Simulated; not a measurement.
# Ga2As, PBE: a self-consistent calculation at fixed positions

Program: an electronic-structure code (development build), plane waves with its own PAW datasets. The cell is a crystal's, with a point defect. It was generated, and needn't be a real material.

## Input

Lengths are in Å, energies in eV and positions fractional. Keys for the starting density, mixing and convergence are left out.

```yaml
crystal:
  lattice:
    - [-2.784632, -0.018091, 2.8432]
    - [2.725555, -0.020002, 2.784123]
    - [-0.001911, 5.619942, -0.038094]
  atoms:
    - { symbol: Ga, position: [0.968062, 0.04053, 0.063554] }
    - { symbol: Ga, position: [0.552866, 0.483415, 0.489239] }
    - { symbol: As, position: [0.454457, 0.956339, 0.75479] }
kpoints:
  mp_grid: { grid: [5, 5, 3], shift: [0.0, 0.5, 0.5] }
magnetization:
  spin_polarized: false
scf:
  occupations: { method: fermi_dirac }
  lower_state_search: "off"
hamiltonian:
  pseudopotentials: { kind: paw }
  xc: pbe
basis:
  ecutwfc: 420
```

## Result

- Free energy: -12421.3711 eV per cell, -4140.4570 eV per atom (its zero depends on the PAW datasets)
- Energy extrapolated to zero smearing: -12421.3458 eV per cell
- Valence electrons: 41
- k-points at the start of the run: 38
- Spin: not polarised

Electrons near each atom are the smooth valence density's integral over a sphere (radii in Å: Ga 1.40, As 1.40). The spheres may overlap, only waves up to 11 Å⁻¹ are summed, and the values aren't ionic charges.

| Atom | Electrons |
|---|---|
| Ga 1 | 11.63 |
| Ga 2 | 11.78 |
| As 3 | 14.05 |

Long-wave Fourier components of the smooth valence density, as its integral over the cell times exp(-iG·r), in electrons:

| h k l | d, Å | Re | Im |
|---|---|---|---|
| 0 0 1 | 5.620 | -0.49 | 7.96 |
| 1 0 0 | 3.979 | -11.0 | 2.11 |
| 0 1 0 | 3.895 | 11.0 | -0.49 |
| 1 0 -1 | 3.261 | 13.1 | 11.7 |
| 1 0 1 | 3.234 | 20.9 | -14.5 |
| 0 1 -1 | 3.216 | 21.8 | -8.34 |
| 0 1 1 | 3.186 | 14.0 | 6.07 |
| 1 1 0 | 2.813 | 9.11 | -7.55 |
| 0 0 2 | 2.810 | 5.01 | -4.49 |
| 1 -1 0 | 2.755 | 6.15 | 0.04 |
| 1 1 -1 | 2.529 | -4.99 | 12.5 |
| 1 1 1 | 2.502 | 3.65 | -9.81 |
| 1 -1 1 | 2.474 | 0.37 | -5.28 |
| 1 -1 -1 | 2.473 | -2.10 | 18.6 |

This state isn't known to be the ground state.
